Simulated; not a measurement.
# Lu2Co3I, PBE: a self-consistent calculation at fixed positions

Program: an electronic-structure code (development build), plane waves with its own PAW datasets. The cell is a crystal's, with a point defect. It was generated, and needn't be a real material.

## Input

Lengths are in Å, energies in eV and positions fractional. Keys for the starting density, mixing and convergence are left out.

```yaml
crystal:
  lattice:
    - [0.000597, 3.853019, 3.853566]
    - [3.85081, 0.00192, 3.852242]
    - [3.848865, 3.849751, 0.003865]
  atoms:
    - { symbol: Lu, position: [0.013448, 0.96582, 0.989478] }
    - { symbol: Lu, position: [0.226898, 0.245815, 0.269215] }
    - { symbol: Co, position: [0.592731, 0.636735, 0.652467] }
    - { symbol: I, position: [0.146611, 0.639938, 0.602426] }
    - { symbol: Co, position: [0.623528, 0.637463, 0.118247] }
    - { symbol: Co, position: [0.64152, 0.127311, 0.56681] }
kpoints:
  mp_grid: { grid: [4, 4, 4], shift: [0.0, 0.0, 0.0] }
magnetization:
  spin_polarized: false
scf:
  occupations: { method: fermi_dirac }
  lower_state_search: "off"
hamiltonian:
  pseudopotentials: { kind: paw }
  xc: pbe
basis:
  ecutwfc: 420
```

## Result

- Free energy: -52355.0300 eV per cell, -8725.8383 eV per atom (its zero depends on the PAW datasets)
- Energy extrapolated to zero smearing: -52354.8855 eV per cell
- Valence electrons: 118
- k-points at the start of the run: 36
- Spin: not polarised

Electrons near each atom are the smooth valence density's integral over a sphere (radii in Å: Lu 1.40, Co 1.39, I 1.40). The spheres may overlap, only waves up to 11 Å⁻¹ are summed, and the values aren't ionic charges.

| Atom | Electrons |
|---|---|
| Lu 1 | 22.88 |
| Lu 2 | 22.89 |
| Co 3 | 16.55 |
| I 4 | 15.23 |
| Co 5 | 16.54 |
| Co 6 | 16.53 |

Long-wave Fourier components of the smooth valence density, as its integral over the cell times exp(-iG·r), in electrons:

| h k l | d, Å | Re | Im |
|---|---|---|---|
| 1 1 1 | 4.448 | 1.82 | 3.43 |
| 1 0 0 | 4.447 | -0.86 | -2.49 |
| 0 1 0 | 4.446 | 3.48 | 5.61 |
| 0 0 1 | 4.442 | -3.39 | -3.22 |
| 1 1 0 | 3.851 | 5.39 | -3.17 |
| 1 0 1 | 3.850 | 3.30 | -2.48 |
| 0 1 1 | 3.849 | -7.92 | 8.93 |
| 2 1 1 | 2.725 | 34.7 | 6.56 |
| 1 2 1 | 2.723 | 28.3 | 3.44 |
| 1 -1 0 | 2.723 | 33.6 | 2.93 |
| 1 1 2 | 2.722 | 27.0 | 12.8 |
| 1 0 -1 | 2.722 | 32.3 | 3.74 |
| 0 1 -1 | 2.721 | 29.8 | 9.69 |
| 2 2 1 | 2.323 | 30.3 | -21.6 |

This state isn't known to be the ground state.
